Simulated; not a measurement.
# In2Tb, PBE: a self-consistent calculation at fixed positions

Program: an electronic-structure code (development build), plane waves with its own PAW datasets. The cell is a known structure type with other elements put in, at an estimated volume. It was generated, and needn't be a real material.

## Input

Lengths are in Å, energies in eV and positions fractional. Keys for the starting density, mixing and convergence are left out.

```yaml
crystal:
  lattice:
    - [4.749532, 0.0, 0.0]
    - [-2.374766, 4.113216, 0.0]
    - [0.0, 0.0, 4.504911]
  atoms:
    - { symbol: In, position: [0.3333, 0.6667, 0.5] }
    - { symbol: In, position: [0.6666, 0.3333, 0.5] }
    - { symbol: Tb, position: [0.0, 0.0, 0.0] }
kpoints:
  mp_grid: { grid: [5, 5, 4], shift: [0.0, 0.0, 0.5] }
magnetization:
  spin_polarized: false
scf:
  occupations: { method: fermi_dirac, width: 0.1481 }
  lower_state_search: "off"
hamiltonian:
  pseudopotentials: { kind: paw }
  xc: pbe
basis:
  ecutwfc: 420
```

## Result

- Free energy: -21135.8429 eV per cell, -7045.2810 eV per atom (its zero depends on the PAW datasets)
- Energy extrapolated to zero smearing: -21135.1217 eV per cell
- Valence electrons: 45
- k-points at the start of the run: 18
- Spin: not polarised

Electrons near each atom are the smooth valence density's integral over a sphere (radii in Å: In 1.40, Tb 1.40). The spheres may overlap, only waves up to 11 Å⁻¹ are summed, and the values aren't ionic charges.

| Atom | Electrons |
|---|---|
| In 1 | 11.59 |
| In 2 | 11.59 |
| Tb 3 | 16.75 |

Long-wave Fourier components of the smooth valence density, as its integral over the cell times exp(-iG·r), in electrons:

| h k l | d, Å | Re | Im |
|---|---|---|---|
| 0 0 1 | 4.505 | -5.14 | 0.00 |
| 0 1 0 | 4.113 | 4.59 | 0.00 |
| 1 0 0 | 4.113 | 4.58 | 0.00 |
| 1 -1 0 | 4.113 | 4.58 | 0.00 |
| 0 1 1 | 3.038 | 19.4 | 0.00 |
| 0 1 -1 | 3.038 | 19.4 | 0.00 |
| 1 0 1 | 3.038 | 19.4 | 0.00 |
| 1 0 -1 | 3.038 | 19.4 | 0.00 |
| 1 -1 1 | 3.038 | 19.4 | 0.00 |
| 1 -1 -1 | 3.038 | 19.4 | 0.00 |
| 1 1 0 | 2.375 | 21.3 | 0.00 |
| 1 -2 0 | 2.375 | 21.3 | 0.00 |
| 2 -1 0 | 2.375 | 21.3 | 0.01 |
| 0 0 2 | 2.252 | 20.1 | 0.00 |

This state isn't known to be the ground state.
